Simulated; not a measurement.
# Rh9Lu3B3, a composed functional: a self-consistent calculation at fixed positions

Program: an electronic-structure code (development build), plane waves with its own PAW datasets. The cell is a slab in vacuum. It was generated, and needn't be a real material.

## Input

Lengths are in Å, energies in eV and positions fractional. Keys for the starting density, mixing and convergence are left out.

```yaml
crystal:
  lattice:
    - [4.013003, 0.0, 0.0]
    - [0.065023, -6.032679, 0.0]
    - [0.0, 0.0, 24.41641545]
  atoms:
    - { symbol: Rh, position: [0.039886, 0.126746, 0.41099729], spin: 1.0 }
    - { symbol: Rh, position: [0.103966, 0.602393, 0.52798566], spin: 1.0 }
    - { symbol: Rh, position: [0.156481, 0.093743, 0.65187355], spin: 1.0 }
    - { symbol: Rh, position: [0.511668, 0.858322, 0.34812645], spin: 1.0 }
    - { symbol: Rh, position: [0.569248, 0.359607, 0.47087657], spin: 1.0 }
    - { symbol: Rh, position: [0.63348, 0.835082, 0.58956437], spin: 1.0 }
    - { symbol: Rh, position: [0.512102, 0.359101, 0.35096364], spin: 1.0 }
    - { symbol: Rh, position: [0.586337, 0.856607, 0.46985639], spin: 1.0 }
    - { symbol: Rh, position: [0.619701, 0.335247, 0.59021471], spin: 1.0 }
    - { symbol: Lu, position: [0.056687, 0.623808, 0.40860089], spin: 0.0 }
    - { symbol: Lu, position: [0.098531, 0.108334, 0.5313451], spin: 0.0 }
    - { symbol: Lu, position: [0.145457, 0.591546, 0.64897658], spin: 0.0 }
    - { symbol: B, position: [0.538777, 0.115943, 0.41009996], spin: 0.0 }
    - { symbol: B, position: [0.585922, 0.599521, 0.53004573], spin: 0.0 }
    - { symbol: B, position: [0.650061, 0.085757, 0.64978589], spin: 0.0 }
kpoints:
  mp_grid: { grid: [5, 3, 1], shift: [0.5, 0.0, 0.0] }
magnetization:
  spin_polarized: true
scf:
  occupations: { method: fermi_dirac, width: 0.0177 }
hamiltonian:
  pseudopotentials: { kind: paw }
  xc: { exchange: b88, correlation: lda }
efield:
  axis: 3
  dipole_correction: true
  amplitude: -0.059
basis:
  ecutwfc: 420
```

## Result

- Free energy: -103269.4770 eV per cell, -6884.6318 eV per atom (its zero depends on the PAW datasets)
- Energy extrapolated to zero smearing: -103269.4712 eV per cell
- Valence electrons: 237
- k-points at the start of the run: 8
- Spin: collinear

Electrons near each atom are the smooth valence density's integral over a sphere (radii in Å: Rh 1.40, Lu 1.40, B 1.15). The spheres may overlap, only waves up to 11 Å⁻¹ are summed, and the values aren't ionic charges. The spin moments are the program's own, from other spheres that don't overlap.

| Atom | Electrons | Spin moment, μB |
|---|---|---|
| Rh 1 | 16.58 | -0.13 |
| Rh 2 | 16.70 | -0.04 |
| Rh 3 | 16.54 | -0.02 |
| Rh 4 | 16.13 | -0.10 |
| Rh 5 | 16.59 | -0.11 |
| Rh 6 | 16.56 | -0.03 |
| Rh 7 | 16.20 | -0.15 |
| Rh 8 | 16.49 | -0.12 |
| Rh 9 | 16.52 | -0.04 |
| Lu 10 | 23.01 | 0.01 |
| Lu 11 | 23.03 | 0.00 |
| Lu 12 | 22.83 | 0.00 |
| B 13 | 3.51 | 0.01 |
| B 14 | 3.62 | 0.01 |
| B 15 | 3.12 | 0.00 |

Long-wave Fourier components of the smooth valence density, as its integral over the cell times exp(-iG·r), in electrons:

| h k l | d, Å | Re | Im |
|---|---|---|---|
| 0 0 1 | 24.416 | -189 | 4.94 |
| 0 0 2 | 12.208 | 79.9 | -4.47 |
| 0 0 3 | 8.139 | 17.3 | -1.10 |
| 0 0 4 | 6.104 | -50.2 | 5.86 |
| 0 1 0 | 6.033 | -4.36 | 2.29 |
| 0 1 1 | 5.857 | 3.95 | -0.92 |
| 0 1 -1 | 5.857 | 1.30 | -0.72 |
| 0 1 2 | 5.408 | -0.80 | -3.87 |
| 0 1 -2 | 5.408 | 4.38 | -1.36 |
| 0 0 5 | 4.883 | 23.6 | -3.87 |
| 0 1 3 | 4.846 | -2.58 | 10.1 |
| 0 1 -3 | 4.846 | -10.6 | 1.53 |
| 0 1 4 | 4.291 | 3.22 | -14.1 |
| 0 1 -4 | 4.291 | 14.3 | 0.67 |

This state isn't known to be the ground state.
